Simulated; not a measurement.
# Y4Ti4, r2SCAN: a self-consistent calculation at fixed positions

Program: an electronic-structure code (development build), plane waves with its own PAW datasets. The cell is a known structure type with other elements put in, at an estimated volume. It was generated, and needn't be a real material.

## Input

Lengths are in Å, energies in eV and positions fractional. Keys for the starting density, mixing and convergence are left out.

```yaml
crystal:
  lattice:
    - [1.945307, 3.369369, 0.0]
    - [-1.945307, 3.369369, 0.0]
    - [0.0, 0.0, 13.159968]
  atoms:
    - { symbol: "Y", position: [0.33333, 0.33334, 0.117] }
    - { symbol: "Y", position: [0.66666, 0.66667, 0.617] }
    - { symbol: "Y", position: [0.33333, 0.33334, 0.383] }
    - { symbol: "Y", position: [0.66667, 0.66667, 0.883] }
    - { symbol: Ti, position: [0.0, 0.0, 0.0] }
    - { symbol: Ti, position: [0.0, 0.0, 0.5] }
    - { symbol: Ti, position: [0.66667, 0.66666, 0.25] }
    - { symbol: Ti, position: [0.33334, 0.33333, 0.75] }
kpoints:
  mp_grid: { grid: [5, 5, 2], shift: [0.0, 0.0, 0.0] }
magnetization:
  spin_polarized: false
scf:
  occupations: { method: methfessel_paxton, width: 0.1259 }
  lower_state_search: "off"
hamiltonian:
  pseudopotentials: { kind: paw }
  xc: r2scan
basis:
  ecutwfc: 500
```

## Result

- Free energy: -25445.7804 eV per cell, -3180.7226 eV per atom (its zero depends on the PAW datasets)
- Energy extrapolated to zero smearing: -25445.7837 eV per cell
- Valence electrons: 92
- k-points at the start of the run: 10
- Spin: not polarised

Electrons near each atom are the smooth valence density's integral over a sphere (radii in Å: Y 1.40, Ti 1.40). The spheres may overlap, only waves up to 11 Å⁻¹ are summed, and the values aren't ionic charges.

| Atom | Electrons |
|---|---|
| Y 1 | 9.28 |
| Y 2 | 9.28 |
| Y 3 | 9.28 |
| Y 4 | 9.28 |
| Ti 5 | 11.09 |
| Ti 6 | 11.09 |
| Ti 7 | 10.84 |
| Ti 8 | 10.84 |

Long-wave Fourier components of the smooth valence density, as its integral over the cell times exp(-iG·r), in electrons:

| h k l | d, Å | Re | Im |
|---|---|---|---|
| 0 0 2 | 6.580 | 3.70 | 0.00 |
| 0 1 0 | 3.369 | -3.95 | 0.00 |
| 1 0 0 | 3.369 | -3.95 | 0.00 |
| 1 1 0 | 3.369 | -3.95 | 0.00 |
| 0 0 4 | 3.290 | 8.43 | 0.00 |
| 0 1 1 | 3.264 | -0.10 | 0.00 |
| 0 1 -1 | 3.264 | 0.10 | 0.00 |
| 1 0 1 | 3.264 | -0.10 | 0.00 |
| 1 0 -1 | 3.264 | 0.10 | 0.00 |
| 1 1 1 | 3.264 | 0.10 | 0.00 |
| 1 1 -1 | 3.264 | -0.10 | 0.00 |
| 0 1 2 | 2.999 | 20.6 | 0.00 |
| 0 1 -2 | 2.999 | 20.6 | 0.00 |
| 1 0 2 | 2.999 | 20.6 | 0.00 |

This state isn't known to be the ground state.
